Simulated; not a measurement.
# Pt2Ga2Co4Na2Sc2Se4, a composed functional: a self-consistent calculation at fixed positions

Program: an electronic-structure code (development build), plane waves with its own PAW datasets. The cell is a stack of two films. It was generated, and needn't be a real material.

## Input

Lengths are in Å, energies in eV and positions fractional. Keys for the starting density, mixing and convergence are left out.

```yaml
crystal:
  lattice:
    - [4.052772, 0.022367, -0.036661]
    - [2.007016, -3.414759, 0.016619]
    - [-0.190585, -0.209796, 20.805366]
  atoms:
    - { symbol: Pt, position: [0.805423, 0.078255, 0.150688] }
    - { symbol: Pt, position: [0.152928, 0.363676, 0.326384] }
    - { symbol: Ga, position: [0.110325, 0.395038, 0.063814] }
    - { symbol: Ga, position: [0.473429, 0.71556, 0.229998] }
    - { symbol: Co, position: [0.441246, 0.744939, 0.112573] }
    - { symbol: Co, position: [0.840203, 0.083724, 0.284851] }
    - { symbol: Co, position: [0.75229, 0.012281, 0.02514] }
    - { symbol: Co, position: [0.138462, 0.33246, 0.195712] }
    - { symbol: Na, position: [0.299949, 0.90996, 0.646798] }
    - { symbol: Na, position: [0.968263, 0.562315, 0.939712] }
    - { symbol: Sc, position: [0.9438, 0.535446, 0.473274] }
    - { symbol: Sc, position: [0.62738, 0.229154, 0.79633] }
    - { symbol: Se, position: [0.629897, 0.20539, 0.550407] }
    - { symbol: Se, position: [0.325852, 0.838305, 0.85847] }
    - { symbol: Se, position: [0.385872, 0.945092, 0.413403] }
    - { symbol: Se, position: [0.967686, 0.501124, 0.725083] }
kpoints:
  mp_grid: { grid: [5, 5, 1], shift: [0.0, 0.0, 0.5] }
magnetization:
  spin_polarized: false
scf:
  occupations: { method: fermi_dirac }
  lower_state_search: "off"
hamiltonian:
  pseudopotentials: { kind: paw }
  xc:
    exchange: { pbe: { weight: 1.0, kappa: 0.508, mu: 0.2025 } }
    correlation: { pbe: { weight: 1.0, beta: 0.0347 } }
basis:
  ecutwfc: 420
```

## Result

- Free energy: -82179.2141 eV per cell, -5136.2009 eV per atom (its zero depends on the PAW datasets)
- Energy extrapolated to zero smearing: -82178.9452 eV per cell
- Valence electrons: 234
- k-points at the start of the run: 13
- Spin: not polarised

Electrons near each atom are the smooth valence density's integral over a sphere (radii in Å: Pt 1.40, Ga 1.40, Co 1.39, Na 1.40, Sc 1.40, Se 1.40). The spheres may overlap, only waves up to 11 Å⁻¹ are summed, and the values aren't ionic charges.

| Atom | Electrons |
|---|---|
| Pt 1 | 17.34 |
| Pt 2 | 17.20 |
| Ga 3 | 12.39 |
| Ga 4 | 12.46 |
| Co 5 | 17.06 |
| Co 6 | 16.90 |
| Co 7 | 16.57 |
| Co 8 | 17.21 |
| Na 9 | 8.35 |
| Na 10 | 8.49 |
| Sc 11 | 9.70 |
| Sc 12 | 9.61 |
| Se 13 | 15.04 |
| Se 14 | 15.21 |
| Se 15 | 15.42 |
| Se 16 | 15.15 |

Long-wave Fourier components of the smooth valence density, as its integral over the cell times exp(-iG·r), in electrons:

| h k l | d, Å | Re | Im |
|---|---|---|---|
| 0 0 1 | 20.800 | 21.3 | -50.4 |
| 0 0 2 | 10.400 | -21.4 | -17.7 |
| 0 0 3 | 6.933 | -16.2 | -12.0 |
| 0 0 4 | 5.200 | 1.97 | -11.5 |
| 0 0 5 | 4.160 | -8.43 | -4.68 |
| 1 0 0 | 3.504 | 8.18 | -1.87 |
| 1 1 0 | 3.471 | -17.1 | -8.25 |
| 1 0 -1 | 3.470 | 10.6 | 10.4 |
| 0 0 6 | 3.467 | 1.86 | -10.2 |
| 1 0 1 | 3.441 | 3.10 | -0.93 |
| 1 1 -1 | 3.427 | 8.13 | 2.81 |
| 0 1 0 | 3.425 | 13.2 | -13.5 |
| 1 1 1 | 3.421 | 3.80 | 8.85 |
| 0 1 1 | 3.391 | -12.8 | 3.11 |

This state isn't known to be the ground state.
